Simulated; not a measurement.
# K6Ag6As4, a composed functional: a self-consistent calculation at fixed positions

Program: an electronic-structure code (development build), plane waves with its own PAW datasets. The cell is a slab in vacuum. It was generated, and needn't be a real material.

## Input

Lengths are in Å, energies in eV and positions fractional. Keys for the starting density, mixing and convergence are left out.

```yaml
crystal:
  lattice:
    - [5.779522, 0.0, 0.0]
    - [3.030472, 7.62277, 0.0]
    - [0.0, 0.0, 23.122279]
  atoms:
    - { symbol: K, position: [0.354608, 0.47705, 0.069344] }
    - { symbol: K, position: [0.904939, 0.314562, 0.288072] }
    - { symbol: Ag, position: [0.865075, 0.947176, 0.080594] }
    - { symbol: Ag, position: [0.421181, 0.805581, 0.288117] }
    - { symbol: Ag, position: [0.11955, 0.872021, 0.189786] }
    - { symbol: Ag, position: [0.6908, 0.725102, 0.396067] }
    - { symbol: Ag, position: [0.354639, 0.963079, 0.074305] }
    - { symbol: Ag, position: [0.897784, 0.812374, 0.281856] }
    - { symbol: K, position: [0.497858, 0.1409, 0.209404] }
    - { symbol: K, position: [0.01339, 0.997355, 0.425841] }
    - { symbol: K, position: [0.779423, 0.605115, 0.157165] }
    - { symbol: K, position: [0.321934, 0.486165, 0.392063] }
    - { symbol: As, position: [0.008409, 0.161726, 0.131866] }
    - { symbol: As, position: [0.54622, 0.030623, 0.346338] }
    - { symbol: As, position: [0.710565, 0.731336, 0.017268] }
    - { symbol: As, position: [0.267896, 0.588826, 0.233971] }
kpoints:
  mp_grid: { grid: [4, 3, 1], shift: [0.5, 0.5, 0.0] }
magnetization:
  spin_polarized: false
scf:
  occupations: { method: fermi_dirac }
  lower_state_search: "off"
hamiltonian:
  pseudopotentials: { kind: paw }
  xc: { exchange: r2scan, correlation: pbe }
basis:
  ecutwfc: 500
```

## Result

- Free energy: -74334.4005 eV per cell, -4645.9000 eV per atom (its zero depends on the PAW datasets)
- Energy extrapolated to zero smearing: -74334.2493 eV per cell
- Valence electrons: 228
- k-points at the start of the run: 6
- Spin: not polarised

Electrons near each atom are the smooth valence density's integral over a sphere (radii in Å: K 1.40, Ag 1.40, As 1.40). The spheres may overlap, only waves up to 11 Å⁻¹ are summed, and the values aren't ionic charges.

| Atom | Electrons |
|---|---|
| K 1 | 7.79 |
| K 2 | 7.81 |
| Ag 3 | 18.07 |
| Ag 4 | 18.13 |
| Ag 5 | 18.25 |
| Ag 6 | 18.01 |
| Ag 7 | 18.10 |
| Ag 8 | 18.18 |
| K 9 | 7.86 |
| K 10 | 7.82 |
| K 11 | 7.85 |
| K 12 | 7.82 |
| As 13 | 14.17 |
| As 14 | 14.09 |
| As 15 | 13.84 |
| As 16 | 14.23 |

Long-wave Fourier components of the smooth valence density, as its integral over the cell times exp(-iG·r), in electrons:

| h k l | d, Å | Re | Im |
|---|---|---|---|
| 0 0 1 | 23.122 | 33.4 | -161 |
| 0 0 2 | 11.561 | -33.7 | -15.9 |
| 0 0 3 | 7.707 | 24.2 | -31.5 |
| 0 1 0 | 7.623 | 51.8 | 69.8 |
| 0 1 1 | 7.239 | 66.0 | -32.1 |
| 0 1 -1 | 7.239 | -28.2 | 37.2 |
| 0 1 2 | 6.364 | -13.0 | -29.7 |
| 0 1 -2 | 6.364 | 15.4 | 7.21 |
| 0 0 4 | 5.781 | -10.6 | -30.1 |
| 1 1 0 | 5.437 | -5.14 | -1.44 |
| 0 1 3 | 5.420 | -3.88 | 2.51 |
| 0 1 -3 | 5.420 | 9.53 | 50.9 |
| 1 0 0 | 5.371 | 1.08 | 6.73 |
| 1 1 1 | 5.292 | 10.9 | -11.5 |

This state isn't known to be the ground state.
